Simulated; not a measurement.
# S4Si2Ni3, a composed functional: a self-consistent calculation at fixed positions

Program: an electronic-structure code (development build), plane waves with its own PAW datasets. The cell is a known structure type with other elements put in, at an estimated volume. It was generated, and needn't be a real material.

## Input

Lengths are in Å, energies in eV and positions fractional. Keys for the starting density, mixing and convergence are left out.

```yaml
crystal:
  lattice:
    - [2.75760577, 0.0, 4.6665764]
    - [2.75870401, -6.16367127, 0.0]
    - [2.75980326, 0.0, -4.6665764]
  atoms:
    - { symbol: S, position: [0.557, 0.214, 0.22] }
    - { symbol: S, position: [0.229, 0.214, 0.566] }
    - { symbol: S, position: [0.443, 0.786, 0.78] }
    - { symbol: S, position: [0.771, 0.786, 0.434] }
    - { symbol: Si, position: [0.163, 0.674, 0.163] }
    - { symbol: Si, position: [0.837, 0.326, 0.837] }
    - { symbol: Ni, position: [0.5, 0.0, 0.5] }
    - { symbol: Ni, position: [0.0, 0.0, 0.5] }
    - { symbol: Ni, position: [0.5, 0.0, 0.0] }
kpoints:
  mp_grid: { grid: [4, 3, 4], shift: [0.5, 0.5, 0.5] }
magnetization:
  spin_polarized: false
scf:
  occupations: { method: fermi_dirac }
  lower_state_search: "off"
hamiltonian:
  pseudopotentials: { kind: paw }
  xc: { exchange: pbe, correlation: pbe }
basis:
  ecutwfc: 420
```

## Result

- Free energy: -22395.1662 eV per cell, -2488.3518 eV per atom (its zero depends on the PAW datasets)
- Energy extrapolated to zero smearing: -22395.0861 eV per cell
- Valence electrons: 86
- k-points at the start of the run: 24
- Spin: not polarised

Electrons near each atom are the smooth valence density's integral over a sphere (radii in Å: S 1.32, Si 1.40, Ni 1.38). The spheres may overlap, only waves up to 11 Å⁻¹ are summed, and the values aren't ionic charges.

| Atom | Electrons |
|---|---|
| S 1 | 5.86 |
| S 2 | 5.86 |
| S 3 | 5.86 |
| S 4 | 5.86 |
| Si 5 | 2.47 |
| Si 6 | 2.47 |
| Ni 7 | 18.90 |
| Ni 8 | 18.76 |
| Ni 9 | 18.96 |

Long-wave Fourier components of the smooth valence density, as its integral over the cell times exp(-iG·r), in electrons:

| h k l | d, Å | Re | Im |
|---|---|---|---|
| 0 1 0 | 6.164 | 51.8 | 0.00 |
| 1 0 -1 | 4.667 | -20.3 | 0.00 |
| 0 0 1 | 4.432 | -19.5 | 0.00 |
| 0 1 1 | 4.432 | -19.5 | 0.00 |
| 1 0 0 | 4.432 | -20.1 | 0.00 |
| 1 1 0 | 4.432 | -20.1 | 0.00 |
| 1 1 -1 | 3.720 | -17.8 | 0.00 |
| 1 -1 -1 | 3.720 | -17.8 | 0.00 |
| 0 1 -1 | 3.108 | -13.6 | 0.00 |
| 0 2 1 | 3.108 | -13.6 | 0.00 |
| 1 2 0 | 3.107 | -13.3 | 0.00 |
| 1 -1 0 | 3.107 | -13.3 | 0.00 |
| 0 2 0 | 3.082 | 30.5 | 0.00 |
| 1 1 1 | 2.759 | -2.91 | 0.00 |

This state isn't known to be the ground state.
